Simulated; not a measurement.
# Ba3MgNb2O9, revPBE: a self-consistent calculation at fixed positions

Program: an electronic-structure code (development build), plane waves with its own PAW datasets. The cell matches entry 4000398 of the Crystallography Open Database, at 1.008 times its volume per atom.

## Input

Lengths are in Å, energies in eV and positions fractional. Keys for the starting density, mixing and convergence are left out.

```yaml
crystal:
  lattice:
    - [5.791199, 0.0, 0.0]
    - [-2.8956, 5.015328, 0.0]
    - [0.0, 0.0, 7.10696]
  atoms:
    - { symbol: Ba, position: [0.33333, 0.66667, 0.66814] }
    - { symbol: Ba, position: [0.66667, 0.33333, 0.33186] }
    - { symbol: Ba, position: [0.0, 0.0, 0.0] }
    - { symbol: Mg, position: [0.0, 0.0, 0.5] }
    - { symbol: Nb, position: [0.33333, 0.66667, 0.17921] }
    - { symbol: Nb, position: [0.66667, 0.33333, 0.82079] }
    - { symbol: O, position: [0.5, 0.0, 0.0] }
    - { symbol: O, position: [0.0, 0.5, 0.0] }
    - { symbol: O, position: [0.5, 0.5, 0.0] }
    - { symbol: O, position: [0.17061, 0.34122, 0.3257] }
    - { symbol: O, position: [0.65878, 0.82939, 0.3257] }
    - { symbol: O, position: [0.17061, 0.82939, 0.3257] }
    - { symbol: O, position: [0.34122, 0.17061, 0.6743] }
    - { symbol: O, position: [0.82939, 0.65878, 0.6743] }
    - { symbol: O, position: [0.82939, 0.17061, 0.6743] }
kpoints:
  mp_grid: { grid: [4, 4, 3], shift: [0.0, 0.0, 0.5] }
magnetization:
  spin_polarized: false
scf:
  occupations: { method: fermi_dirac }
  lower_state_search: "off"
hamiltonian:
  pseudopotentials: { kind: paw }
  xc: revpbe
total_charge: 1
basis:
  ecutwfc: 420
```

## Result

- Free energy: -34058.5498 eV per cell, -2270.5700 eV per atom (its zero depends on the PAW datasets)
- Energy extrapolated to zero smearing: -34058.4370 eV per cell
- Valence electrons: 119
- k-points at the start of the run: 9
- Spin: not polarised

Electrons near each atom are the smooth valence density's integral over a sphere (radii in Å: Ba 1.40, Mg 1.40, Nb 1.40, O 0.95). The spheres may overlap, only waves up to 11 Å⁻¹ are summed, and the values aren't ionic charges.

| Atom | Electrons |
|---|---|
| Ba 1 | 7.38 |
| Ba 2 | 7.38 |
| Ba 3 | 7.38 |
| Mg 4 | 9.47 |
| Nb 5 | 11.96 |
| Nb 6 | 11.96 |
| O 7 | 5.68 |
| O 8 | 5.68 |
| O 9 | 5.68 |
| O 10 | 5.69 |
| O 11 | 5.69 |
| O 12 | 5.69 |
| O 13 | 5.69 |
| O 14 | 5.69 |
| O 15 | 5.69 |

Long-wave Fourier components of the smooth valence density, as its integral over the cell times exp(-iG·r), in electrons:

| h k l | d, Å | Re | Im |
|---|---|---|---|
| 0 0 1 | 7.107 | 2.05 | 0.00 |
| 1 0 0 | 5.015 | -2.20 | 0.00 |
| 0 1 0 | 5.015 | -2.20 | 0.00 |
| 1 -1 0 | 5.015 | -2.20 | 0.00 |
| 1 0 1 | 4.098 | -24.8 | 0.00 |
| 1 0 -1 | 4.098 | 3.09 | 0.00 |
| 0 1 1 | 4.098 | 3.09 | 0.00 |
| 0 1 -1 | 4.098 | -24.8 | 0.00 |
| 1 -1 1 | 4.098 | 3.09 | 0.00 |
| 1 -1 -1 | 4.098 | -24.8 | 0.00 |
| 0 0 2 | 3.554 | -4.83 | 0.00 |
| 0 1 2 | 2.900 | 16.2 | 0.00 |
| 0 1 -2 | 2.900 | 2.66 | 0.00 |
| 1 0 2 | 2.900 | 2.66 | 0.00 |

This state isn't known to be the ground state.
